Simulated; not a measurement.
# Ti2Mn4O8, a composed functional: a self-consistent calculation at fixed positions

Program: an electronic-structure code (development build), plane waves with its own PAW datasets. The cell is a known structure type with other elements put in, at an estimated volume. It was generated, and needn't be a real material.

## Input

Lengths are in Å, energies in eV and positions fractional. Keys for the starting density, mixing and convergence are left out.

```yaml
crystal:
  lattice:
    - [0.0, 4.22290834, 4.22290834]
    - [4.22290834, 0.0, 4.22290834]
    - [4.22290834, 4.22290834, 0.0]
  atoms:
    - { symbol: Ti, position: [0.125, 0.125, 0.125] }
    - { symbol: Ti, position: [0.875, 0.875, 0.875] }
    - { symbol: Mn, position: [0.5, 0.5, 0.5] }
    - { symbol: Mn, position: [0.0, 0.5, 0.5] }
    - { symbol: Mn, position: [0.5, 0.5, 0.0] }
    - { symbol: Mn, position: [0.5, 0.0, 0.5] }
    - { symbol: O, position: [0.2619, 0.2619, 0.2619] }
    - { symbol: O, position: [0.2857, 0.7381, 0.7381] }
    - { symbol: O, position: [0.2619, 0.2619, 0.7143] }
    - { symbol: O, position: [0.7381, 0.2857, 0.7381] }
    - { symbol: O, position: [0.7143, 0.2619, 0.2619] }
    - { symbol: O, position: [0.7381, 0.7381, 0.7381] }
    - { symbol: O, position: [0.2619, 0.7143, 0.2619] }
    - { symbol: O, position: [0.7381, 0.7381, 0.2857] }
kpoints:
  mp_grid: { grid: [4, 4, 4], shift: [0.0, 0.0, 0.0] }
magnetization:
  spin_polarized: false
scf:
  occupations: { method: cold, width: 0.1851 }
  lower_state_search: "off"
hamiltonian:
  pseudopotentials: { kind: paw }
  xc: { exchange: { slater: 0.65, rpw86: 0.35 }, correlation: lda }
basis:
  ecutwfc: 420
```

## Result

- Free energy: -25000.4263 eV per cell, -1785.7447 eV per atom (its zero depends on the PAW datasets)
- Energy extrapolated to zero smearing: -25000.3934 eV per cell
- Valence electrons: 132
- k-points at the start of the run: 8
- Spin: not polarised

Electrons near each atom are the smooth valence density's integral over a sphere (radii in Å: Ti 1.40, Mn 1.40, O 0.95). The spheres may overlap, only waves up to 11 Å⁻¹ are summed, and the values aren't ionic charges.

| Atom | Electrons |
|---|---|
| Ti 1 | 11.24 |
| Ti 2 | 11.24 |
| Mn 3 | 15.13 |
| Mn 4 | 15.13 |
| Mn 5 | 15.13 |
| Mn 6 | 15.13 |
| O 7 | 5.71 |
| O 8 | 5.71 |
| O 9 | 5.71 |
| O 10 | 5.71 |
| O 11 | 5.71 |
| O 12 | 5.71 |
| O 13 | 5.71 |
| O 14 | 5.71 |

Long-wave Fourier components of the smooth valence density, as its integral over the cell times exp(-iG·r), in electrons:

| h k l | d, Å | Re | Im |
|---|---|---|---|
| 0 0 1 | 4.876 | -16.9 | 0.00 |
| 0 1 0 | 4.876 | -16.9 | 0.00 |
| 1 0 0 | 4.876 | -16.9 | 0.00 |
| 1 1 1 | 4.876 | 16.9 | 0.00 |
| 0 1 -1 | 2.986 | 15.1 | 0.00 |
| 1 0 -1 | 2.986 | 15.1 | 0.00 |
| 1 1 2 | 2.986 | -15.1 | 0.00 |
| 1 2 1 | 2.986 | -15.1 | 0.00 |
| 1 -1 0 | 2.986 | 15.1 | 0.00 |
| 2 1 1 | 2.986 | -15.1 | 0.00 |
| 0 1 2 | 2.546 | -26.5 | 0.00 |
| 0 2 1 | 2.546 | -26.5 | 0.00 |
| 1 0 2 | 2.546 | -26.5 | 0.00 |
| 1 1 -1 | 2.546 | 26.5 | 0.00 |

This state isn't known to be the ground state.
